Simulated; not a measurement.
# B16Ag8C, r2SCAN: a self-consistent calculation at fixed positions

Program: an electronic-structure code (development build), plane waves with its own PAW datasets. The cell is a crystal's, with a point defect. It was generated, and needn't be a real material.

## Input

Lengths are in Å, energies in eV and positions fractional. Keys for the starting density, mixing and convergence are left out.

```yaml
crystal:
  lattice:
    - [4.569805, 2.450396, 0.041124]
    - [-3.278251, 5.302131, -0.034111]
    - [0.062835, -0.006262, 6.545131]
  atoms:
    - { symbol: B, position: [0.172777, 0.256676, 0.236712] }
    - { symbol: B, position: [0.165185, 0.25187, 0.756185] }
    - { symbol: B, position: [0.171022, 0.748517, 0.248581] }
    - { symbol: B, position: [0.164149, 0.764712, 0.743102] }
    - { symbol: B, position: [0.671891, 0.015729, 0.254347] }
    - { symbol: B, position: [0.658698, 0.002138, 0.749409] }
    - { symbol: B, position: [0.662203, 0.513335, 0.252769] }
    - { symbol: B, position: [0.683339, 0.510666, 0.740442] }
    - { symbol: B, position: [0.36103, 0.015703, 0.242297] }
    - { symbol: B, position: [0.351399, 0.005437, 0.738954] }
    - { symbol: B, position: [0.350995, 0.511108, 0.25143] }
    - { symbol: B, position: [0.33958, 0.493171, 0.761475] }
    - { symbol: B, position: [0.810822, 0.253982, 0.251653] }
    - { symbol: B, position: [0.857815, 0.241779, 0.743953] }
    - { symbol: B, position: [0.819043, 0.730558, 0.235533] }
    - { symbol: B, position: [0.844193, 0.752924, 0.764017] }
    - { symbol: Ag, position: [0.025823, 0.993911, 0.988993] }
    - { symbol: Ag, position: [0.021171, 0.979491, 0.49] }
    - { symbol: Ag, position: [0.996207, 0.513056, 0.992078] }
    - { symbol: Ag, position: [0.004925, 0.502262, 0.503223] }
    - { symbol: Ag, position: [0.494181, 0.254706, 0.994441] }
    - { symbol: Ag, position: [0.490467, 0.250776, 0.517548] }
    - { symbol: Ag, position: [0.512212, 0.748462, 0.00746] }
    - { symbol: Ag, position: [0.482101, 0.756616, 0.493713] }
    - { symbol: C, position: [0.664409, 0.995993, 0.56587] }
kpoints:
  mp_grid: { grid: [4, 3, 3], shift: [0.5, 0.0, 0.0] }
magnetization:
  spin_polarized: false
scf:
  occupations: { method: fermi_dirac }
  lower_state_search: "off"
hamiltonian:
  pseudopotentials: { kind: paw }
  xc: r2scan
basis:
  ecutwfc: 500
```

## Result

- Free energy: -63554.5362 eV per cell, -2542.1814 eV per atom (its zero depends on the PAW datasets)
- Energy extrapolated to zero smearing: -63554.4197 eV per cell
- Valence electrons: 204
- k-points at the start of the run: 18
- Spin: not polarised

Electrons near each atom are the smooth valence density's integral over a sphere (radii in Å: B 1.15, Ag 1.40, C 1.06). The spheres may overlap, only waves up to 11 Å⁻¹ are summed, and the values aren't ionic charges.

| Atom | Electrons |
|---|---|
| B 1 | 3.17 |
| B 2 | 3.56 |
| B 3 | 3.27 |
| B 4 | 3.43 |
| B 5 | 3.53 |
| B 6 | 4.72 |
| B 7 | 3.69 |
| B 8 | 3.33 |
| B 9 | 3.40 |
| B 10 | 3.58 |
| B 11 | 3.48 |
| B 12 | 3.29 |
| B 13 | 3.30 |
| B 14 | 3.35 |
| B 15 | 3.45 |
| B 16 | 3.46 |
| Ag 17 | 18.58 |
| Ag 18 | 18.83 |
| Ag 19 | 18.59 |
| Ag 20 | 18.54 |
| Ag 21 | 18.61 |
| Ag 22 | 18.91 |
| Ag 23 | 18.62 |
| Ag 24 | 19.07 |
| C 25 | 5.08 |

Long-wave Fourier components of the smooth valence density, as the integral over the cell of the density times exp(-iG·r), in electrons:

| h k l | d, Å | Re | Im |
|---|---|---|---|
| 0 0 1 | 6.544 | -2.74 | 3.71 |
| 0 1 0 | 6.222 | 3.19 | 4.37 |
| 1 0 0 | 5.175 | -2.69 | -3.69 |
| 0 1 -1 | 4.533 | -7.51 | -1.42 |
| 0 1 1 | 4.486 | -0.44 | 0.69 |
| 1 -1 0 | 4.104 | -1.32 | -6.01 |
| 1 0 1 | 4.090 | 0.99 | 1.97 |
| 1 0 -1 | 4.029 | 1.72 | 0.10 |
| 1 1 0 | 3.864 | -3.20 | 2.07 |
| 1 -1 1 | 3.507 | 7.54 | -3.87 |
| 1 -1 -1 | 3.448 | 3.36 | -1.87 |
| 1 1 1 | 3.334 | -4.23 | -5.07 |
| 1 1 -1 | 3.320 | 3.21 | -1.16 |
| 0 0 2 | 3.272 | 81.5 | -0.37 |

This state isn't known to be the ground state.
